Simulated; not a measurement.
# Ce2Ni4, PBE: a self-consistent calculation at fixed positions

Program: an electronic-structure code (development build), plane waves with its own PAW datasets. The cell matches entry 1540987 of the Crystallography Open Database, at 1.023 times its volume per atom.

## Input

Lengths are in Å, energies in eV and positions fractional. Keys for the starting density, mixing and convergence are left out.

```yaml
crystal:
  lattice:
    - [0.0, 3.65156061, 3.65156061]
    - [3.65156061, 0.0, 3.65156061]
    - [3.65156061, 3.65156061, 0.0]
  atoms:
    - { symbol: Ce, position: [0.0, 0.0, 0.0], spin: 1.0 }
    - { symbol: Ce, position: [0.25, 0.25, 0.25], spin: 1.0 }
    - { symbol: Ni, position: [0.625, 0.625, 0.625], spin: 2.0 }
    - { symbol: Ni, position: [0.125, 0.625, 0.625], spin: 2.0 }
    - { symbol: Ni, position: [0.625, 0.625, 0.125], spin: 2.0 }
    - { symbol: Ni, position: [0.625, 0.125, 0.625], spin: 2.0 }
kpoints:
  mp_grid: { grid: [4, 4, 4], shift: [0.0, 0.0, 0.0] }
magnetization:
  spin_polarized: true
scf:
  occupations: { method: fermi_dirac, width: 0.0248 }
hamiltonian:
  pseudopotentials: { kind: paw }
  xc: pbe
basis:
  ecutwfc: 420
```

## Result

- Free energy: -36512.2363 eV per cell, -6085.3727 eV per atom (its zero depends on the PAW datasets)
- Energy extrapolated to zero smearing: -36512.2254 eV per cell
- Valence electrons: 96
- k-points at the start of the run: 8
- Spin: collinear
- Total spin moment of the cell: about 1.5 μB

Electrons near each atom are the smooth valence density's integral over a sphere (radii in Å: Ce 1.40, Ni 1.38). The spheres may overlap, only waves up to 11 Å⁻¹ are summed, and the values aren't ionic charges. The spin moments are the program's own, from other spheres that don't overlap.

| Atom | Electrons | Spin moment, μB |
|---|---|---|
| Ce 1 | 9.55 | 0.54 |
| Ce 2 | 9.55 | 0.54 |
| Ni 3 | 17.70 | 0.04 |
| Ni 4 | 17.70 | 0.04 |
| Ni 5 | 17.70 | 0.04 |
| Ni 6 | 17.70 | 0.04 |

Long-wave Fourier components of the smooth valence density, as its integral over the cell times exp(-iG·r), in electrons:

| h k l | d, Å | Re | Im |
|---|---|---|---|
| 0 1 0 | 4.216 | -14.8 | 14.8 |
| 1 0 0 | 4.216 | -14.8 | 14.8 |
| 0 0 1 | 4.216 | -14.8 | 14.8 |
| 1 1 1 | 4.216 | -14.8 | -14.8 |
| 1 -1 0 | 2.582 | 6.69 | 0.00 |
| 0 1 -1 | 2.582 | 6.69 | 0.00 |
| 1 0 -1 | 2.582 | 6.69 | 0.00 |
| 1 2 1 | 2.582 | 6.69 | 0.00 |
| 2 1 1 | 2.582 | 6.69 | 0.00 |
| 1 1 2 | 2.582 | 6.69 | 0.00 |
| 0 2 1 | 2.202 | 18.1 | 18.1 |
| 1 2 0 | 2.202 | 18.1 | 18.1 |
| 1 -1 1 | 2.202 | 18.1 | -18.1 |
| 1 -1 -1 | 2.202 | 18.1 | 18.1 |

This state isn't known to be the ground state. An open f shell has many self-consistent states, and a run often ends in a higher one.
